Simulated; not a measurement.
# Fe4Cr8S16, r2SCAN: a self-consistent calculation at fixed positions

Program: an electronic-structure code (development build), plane waves with its own PAW datasets. The cell is a slab in vacuum. It was generated, and needn't be a real material.

## Input

Lengths are in Å, energies in eV and positions fractional. Keys for the starting density, mixing and convergence are left out.

```yaml
crystal:
  lattice:
    - [6.86569, 0.0, 0.0]
    - [3.388924, 6.138497, 0.0]
    - [0.0, 0.0, 23.80763]
  atoms:
    - { symbol: Fe, position: [0.219974, 0.224549, 0.165106], spin: 4.0 }
    - { symbol: Fe, position: [0.551561, 0.557221, 0.401308], spin: 4.0 }
    - { symbol: Fe, position: [0.551835, 0.54917, 0.221714], spin: 4.0 }
    - { symbol: Fe, position: [0.883511, 0.901727, 0.459946], spin: 4.0 }
    - { symbol: Cr, position: [0.724886, 0.730352, 0.072427], spin: 3.0 }
    - { symbol: Cr, position: [0.052878, 0.058029, 0.313338], spin: 3.0 }
    - { symbol: Cr, position: [0.733618, 0.22351, 0.075023], spin: 3.0 }
    - { symbol: Cr, position: [0.045246, 0.564721, 0.313702], spin: 3.0 }
    - { symbol: Cr, position: [0.221954, 0.729008, 0.075624], spin: 3.0 }
    - { symbol: Cr, position: [0.562426, 0.058961, 0.311873], spin: 3.0 }
    - { symbol: Cr, position: [0.889081, 0.890122, 0.192622], spin: 3.0 }
    - { symbol: Cr, position: [0.209966, 0.238613, 0.434184], spin: 3.0 }
    - { symbol: S, position: [0.402344, 0.402295, 0.015367] }
    - { symbol: S, position: [0.732908, 0.73593, 0.25522] }
    - { symbol: S, position: [0.050409, 0.581904, 0.131236] }
    - { symbol: S, position: [0.361825, 0.905453, 0.371543] }
    - { symbol: S, position: [0.877533, 0.402226, 0.017281] }
    - { symbol: S, position: [0.203046, 0.739954, 0.252333] }
    - { symbol: S, position: [0.901789, 0.888044, 0.01956] }
    - { symbol: S, position: [0.225343, 0.219827, 0.258575] }
    - { symbol: S, position: [0.410378, 0.873719, 0.016566] }
    - { symbol: S, position: [0.740817, 0.213889, 0.254854] }
    - { symbol: S, position: [0.042717, 0.047274, 0.130966] }
    - { symbol: S, position: [0.373134, 0.382553, 0.368337] }
    - { symbol: S, position: [0.558619, 0.557264, 0.12789] }
    - { symbol: S, position: [0.881598, 0.895123, 0.366529] }
    - { symbol: S, position: [0.569575, 0.048402, 0.13252] }
    - { symbol: S, position: [0.908735, 0.382996, 0.370238] }
kpoints:
  mp_grid: { grid: [3, 3, 1], shift: [0.5, 0.0, 0.0] }
magnetization:
  spin_polarized: true
scf:
  occupations: { method: gaussian, width: 0.2836 }
hamiltonian:
  pseudopotentials: { kind: paw }
  xc: r2scan
basis:
  ecutwfc: 500
```

## Result

- Free energy: -59512.8975 eV per cell, -2125.4606 eV per atom (its zero depends on the PAW datasets)
- Energy extrapolated to zero smearing: -59512.6975 eV per cell
- Valence electrons: 272
- k-points at the start of the run: 5
- Spin: collinear

Electrons near each atom are the smooth valence density's integral over a sphere (radii in Å: Fe 1.40, Cr 1.40, S 1.32). The spheres may overlap, only waves up to 11 Å⁻¹ are summed, and the values aren't ionic charges. The spin moments are the program's own, from other spheres that don't overlap.

| Atom | Electrons | Spin moment, μB |
|---|---|---|
| Fe 1 | 15.58 | -3.31 |
| Fe 2 | 15.40 | 3.13 |
| Fe 3 | 15.67 | 3.21 |
| Fe 4 | 14.95 | 3.29 |
| Cr 5 | 13.48 | 2.54 |
| Cr 6 | 13.53 | -2.65 |
| Cr 7 | 13.43 | 2.57 |
| Cr 8 | 13.44 | -2.69 |
| Cr 9 | 13.50 | 2.58 |
| Cr 10 | 13.40 | -2.68 |
| Cr 11 | 13.44 | -2.68 |
| Cr 12 | 12.98 | -3.55 |
| S 13 | 5.08 | -0.57 |
| S 14 | 5.54 | 0.11 |
| S 15 | 5.54 | -0.08 |
| S 16 | 5.51 | 0.10 |
| S 17 | 5.13 | -0.52 |
| S 18 | 5.55 | 0.10 |
| S 19 | 5.37 | -0.09 |
| S 20 | 5.55 | 0.03 |
| S 21 | 5.15 | -0.48 |
| S 22 | 5.57 | 0.10 |
| S 23 | 5.61 | -0.09 |
| S 24 | 5.56 | 0.11 |
| S 25 | 5.56 | 0.03 |
| S 26 | 5.62 | 0.08 |
| S 27 | 5.53 | -0.10 |
| S 28 | 5.57 | 0.11 |

Long-wave Fourier components of the smooth valence density, as its integral over the cell times exp(-iG·r), in electrons:

| h k l | d, Å | Re | Im |
|---|---|---|---|
| 0 0 1 | 23.808 | 18.8 | -179 |
| 0 0 2 | 11.904 | -12.6 | -2.80 |
| 0 0 3 | 7.936 | 20.4 | -54.5 |
| 0 1 0 | 6.138 | 9.62 | 9.24 |
| 1 0 0 | 6.011 | 12.0 | 11.1 |
| 1 1 0 | 5.974 | 6.71 | 13.3 |
| 0 0 4 | 5.952 | -13.1 | -16.2 |
| 0 1 1 | 5.944 | -3.63 | 5.13 |
| 0 1 -1 | 5.944 | -7.52 | 16.0 |
| 1 0 1 | 5.828 | -3.54 | 1.94 |
| 1 0 -1 | 5.828 | -9.80 | 15.8 |
| 1 1 1 | 5.794 | 17.0 | -3.56 |
| 1 1 -1 | 5.794 | 4.20 | -0.11 |
| 0 1 2 | 5.456 | 9.35 | 7.88 |

This state isn't known to be the ground state.
